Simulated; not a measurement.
# Cl8Ag2Ca4, PBE: a self-consistent calculation at fixed positions

Program: an electronic-structure code (development build), plane waves with its own PAW datasets. The cell is a known structure type with other elements put in, at an estimated volume. It was generated, and needn't be a real material.

## Input

Lengths are in Å, energies in eV and positions fractional. Keys for the starting density, mixing and convergence are left out.

```yaml
crystal:
  lattice:
    - [0.0, 6.870745, 0.0]
    - [7.414905, -3.435372, 0.0]
    - [0.0, 0.0, -6.861198]
  atoms:
    - { symbol: Cl, position: [0.1496, 0.2992, 0.0] }
    - { symbol: Cl, position: [0.3504, 0.7008, 0.5] }
    - { symbol: Cl, position: [0.8504, 0.7008, 0.0] }
    - { symbol: Cl, position: [0.6496, 0.2992, 0.5] }
    - { symbol: Cl, position: [0.234, 0.0, 0.768] }
    - { symbol: Cl, position: [0.266, 0.0, 0.268] }
    - { symbol: Cl, position: [0.766, 0.0, 0.232] }
    - { symbol: Cl, position: [0.734, 0.0, 0.732] }
    - { symbol: Ag, position: [0.0, 0.0, 0.0] }
    - { symbol: Ag, position: [0.5, 0.0, 0.5] }
    - { symbol: Ca, position: [0.3584, 0.7168, 0.0] }
    - { symbol: Ca, position: [0.1416, 0.2832, 0.5] }
    - { symbol: Ca, position: [0.6416, 0.2832, 0.0] }
    - { symbol: Ca, position: [0.8584, 0.7168, 0.5] }
kpoints:
  mp_grid: { grid: [3, 3, 3], shift: [0.0, 0.0, 0.5] }
magnetization:
  spin_polarized: false
scf:
  occupations: { method: gaussian, width: 0.0579 }
  lower_state_search: "off"
hamiltonian:
  pseudopotentials: { kind: paw }
  xc: pbe
basis:
  ecutwfc: 420
```

## Result

- Free energy: -31096.6610 eV per cell, -2221.1901 eV per atom (its zero depends on the PAW datasets)
- Energy extrapolated to zero smearing: -31096.6521 eV per cell
- Valence electrons: 134
- k-points at the start of the run: 8
- Spin: not polarised

Electrons near each atom are the smooth valence density's integral over a sphere (radii in Å: Cl 1.28, Ag 1.40, Ca 1.40). The spheres may overlap, only waves up to 11 Å⁻¹ are summed, and the values aren't ionic charges.

| Atom | Electrons |
|---|---|
| Cl 1 | 6.34 |
| Cl 2 | 6.34 |
| Cl 3 | 6.34 |
| Cl 4 | 6.34 |
| Cl 5 | 6.39 |
| Cl 6 | 6.39 |
| Cl 7 | 6.39 |
| Cl 8 | 6.39 |
| Ag 9 | 18.78 |
| Ag 10 | 18.78 |
| Ca 11 | 8.23 |
| Ca 12 | 8.23 |
| Ca 13 | 8.23 |
| Ca 14 | 8.23 |

Long-wave Fourier components of the smooth valence density, as its integral over the cell times exp(-iG·r), in electrons:

| h k l | d, Å | Re | Im |
|---|---|---|---|
| 0 1 0 | 7.415 | 45.4 | 0.00 |
| 1 0 1 | 4.614 | 26.0 | 0.00 |
| 1 0 -1 | 4.614 | 26.0 | 0.00 |
| 1 -1 1 | 4.614 | 26.0 | 0.00 |
| 1 -1 -1 | 4.614 | 26.0 | 0.00 |
| 0 2 0 | 3.708 | 8.70 | 0.00 |
| 1 1 1 | 3.464 | 33.8 | 0.00 |
| 1 1 -1 | 3.464 | 33.8 | 0.00 |
| 1 -2 1 | 3.464 | 33.8 | 0.00 |
| 1 -2 -1 | 3.464 | 33.8 | 0.00 |
| 2 -1 0 | 3.435 | 52.3 | 0.00 |
| 0 0 2 | 3.431 | 52.3 | 0.00 |
| 2 0 0 | 3.117 | 2.02 | 0.00 |
| 2 -2 0 | 3.117 | 2.02 | 0.00 |

This state isn't known to be the ground state.
